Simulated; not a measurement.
# Rh4Te8, LDA: a self-consistent calculation at fixed positions

Program: an electronic-structure code (development build), plane waves with its own PAW datasets. The cell is strained, with displaced atoms. It was generated, and needn't be a real material.

## Input

Lengths are in Å, energies in eV and positions fractional. Keys for the starting density, mixing and convergence are left out.

```yaml
crystal:
  lattice:
    - [6.524812, 0.014529, 0.001211]
    - [0.014529, 6.397558, 0.138055]
    - [0.001211, 0.138055, 6.411219]
  atoms:
    - { symbol: Rh, position: [0.032859, 0.986544, 0.977324] }
    - { symbol: Rh, position: [0.485062, 0.002671, 0.516172] }
    - { symbol: Rh, position: [0.484594, 0.512482, 0.995551] }
    - { symbol: Rh, position: [0.023375, 0.527999, 0.476142] }
    - { symbol: Te, position: [0.385412, 0.36222, 0.331117] }
    - { symbol: Te, position: [0.132406, 0.616155, 0.906288] }
    - { symbol: Te, position: [0.869733, 0.161798, 0.698762] }
    - { symbol: Te, position: [0.592209, 0.853386, 0.142959] }
    - { symbol: Te, position: [0.655847, 0.65801, 0.629373] }
    - { symbol: Te, position: [0.835326, 0.369862, 0.139199] }
    - { symbol: Te, position: [0.164918, 0.905793, 0.381119] }
    - { symbol: Te, position: [0.332157, 0.151792, 0.895239] }
kpoints:
  mp_grid: { grid: [3, 3, 3], shift: [0.5, 0.0, 0.5] }
magnetization:
  spin_polarized: false
scf:
  occupations: { method: fermi_dirac }
  lower_state_search: "off"
hamiltonian:
  pseudopotentials: { kind: paw }
  xc: lda
basis:
  ecutwfc: 420
```

## Result

- Free energy: -79733.4347 eV per cell, -6644.4529 eV per atom (its zero depends on the PAW datasets)
- Energy extrapolated to zero smearing: -79733.3176 eV per cell
- Valence electrons: 196
- k-points at the start of the run: 14
- Spin: not polarised

Electrons near each atom are the smooth valence density's integral over a sphere (radii in Å: Rh 1.40, Te 1.40). The spheres may overlap, only waves up to 11 Å⁻¹ are summed, and the values aren't ionic charges.

| Atom | Electrons |
|---|---|
| Rh 1 | 16.80 |
| Rh 2 | 16.54 |
| Rh 3 | 16.78 |
| Rh 4 | 16.21 |
| Te 5 | 14.26 |
| Te 6 | 14.25 |
| Te 7 | 14.23 |
| Te 8 | 14.15 |
| Te 9 | 14.13 |
| Te 10 | 14.13 |
| Te 11 | 14.27 |
| Te 12 | 14.37 |

Long-wave Fourier components of the smooth valence density, as its integral over the cell times exp(-iG·r), in electrons:

| h k l | d, Å | Re | Im |
|---|---|---|---|
| 1 0 0 | 6.525 | -3.97 | -10.5 |
| 0 0 1 | 6.407 | 9.16 | -1.72 |
| 0 1 0 | 6.393 | -0.91 | 0.78 |
| 0 1 1 | 4.626 | -2.73 | 1.27 |
| 1 1 0 | 4.577 | -1.62 | -9.74 |
| 1 0 1 | 4.572 | -3.51 | 4.99 |
| 1 0 -1 | 4.571 | 6.45 | -13.0 |
| 1 -1 0 | 4.556 | -0.04 | -5.76 |
| 0 1 -1 | 4.431 | -5.57 | -11.0 |
| 1 1 1 | 3.780 | 28.4 | 2.90 |
| 1 -1 -1 | 3.768 | 30.9 | -0.37 |
| 1 1 -1 | 3.671 | 27.4 | -1.48 |
| 1 -1 1 | 3.661 | 18.1 | 8.46 |
| 2 0 0 | 3.262 | 29.2 | -3.42 |

This state isn't known to be the ground state.
